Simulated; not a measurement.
# Al7, PBE: a self-consistent calculation at fixed positions

Program: an electronic-structure code (development build), plane waves with its own PAW datasets. The cell is a crystal's, with a point defect. It was generated, and needn't be a real material.

## Input

Lengths are in Å, energies in eV and positions fractional. Keys for the starting density, mixing and convergence are left out.

```yaml
crystal:
  lattice:
    - [1.889663, 3.542471, 5.69822]
    - [3.77743, 0.04395, -0.028668]
    - [-1.830431, 3.540696, -1.917967]
  atoms:
    - { symbol: Al, position: [0.024132, 0.998204, 0.972338] }
    - { symbol: Al, position: [0.482534, 0.526381, 0.518952] }
    - { symbol: Al, position: [0.124138, 0.604164, 0.335976] }
    - { symbol: Al, position: [0.264008, 0.196588, 0.786845] }
    - { symbol: Al, position: [0.34202, 0.902348, 0.144119] }
    - { symbol: Al, position: [0.58306, 0.131269, 0.869444] }
    - { symbol: Al, position: [0.86659, 0.347657, 0.612967] }
kpoints:
  mp_grid: { grid: [3, 5, 5], shift: [0.0, 0.0, 0.5] }
magnetization:
  spin_polarized: false
scf:
  occupations: { method: fermi_dirac }
  lower_state_search: "off"
hamiltonian:
  pseudopotentials: { kind: paw }
  xc: pbe
basis:
  ecutwfc: 420
```

## Result

- Free energy: -3757.4353 eV per cell, -536.7765 eV per atom (its zero depends on the PAW datasets)
- Energy extrapolated to zero smearing: -3757.3904 eV per cell
- Valence electrons: 21
- k-points at the start of the run: 38
- Spin: not polarised

Electrons near each atom are the smooth valence density's integral over a sphere (radii in Å: Al 1.40). The spheres may overlap, only waves up to 11 Å⁻¹ are summed, and the values aren't ionic charges.

| Atom | Electrons |
|---|---|
| Al 1 | 2.73 |
| Al 2 | 2.65 |
| Al 3 | 2.73 |
| Al 4 | 3.09 |
| Al 5 | 2.93 |
| Al 6 | 2.53 |
| Al 7 | 2.22 |

Long-wave Fourier components of the smooth valence density, as its integral over the cell times exp(-iG·r), in electrons:

| h k l | d, Å | Re | Im |
|---|---|---|---|
| 1 0 0 | 6.700 | -0.30 | -3.50 |
| 0 0 1 | 4.045 | 0.38 | 1.23 |
| 1 0 1 | 3.551 | -0.84 | -1.16 |
| 1 0 -1 | 3.381 | 1.02 | -0.20 |
| 1 1 0 | 3.368 | 0.70 | -0.45 |
| 2 0 0 | 3.350 | 0.72 | 0.10 |
| 0 1 0 | 3.332 | 0.45 | -0.87 |
| 0 1 -1 | 3.302 | 0.66 | -0.67 |
| 1 1 -1 | 3.263 | -0.58 | 0.45 |
| 2 1 0 | 2.765 | 0.05 | 0.09 |
| 1 -1 1 | 2.731 | 0.28 | -0.05 |
| 1 -1 0 | 2.706 | -0.22 | -0.30 |
| 2 1 -1 | 2.667 | -0.20 | -0.22 |
| 2 0 1 | 2.653 | -0.23 | -0.05 |

This state isn't known to be the ground state.
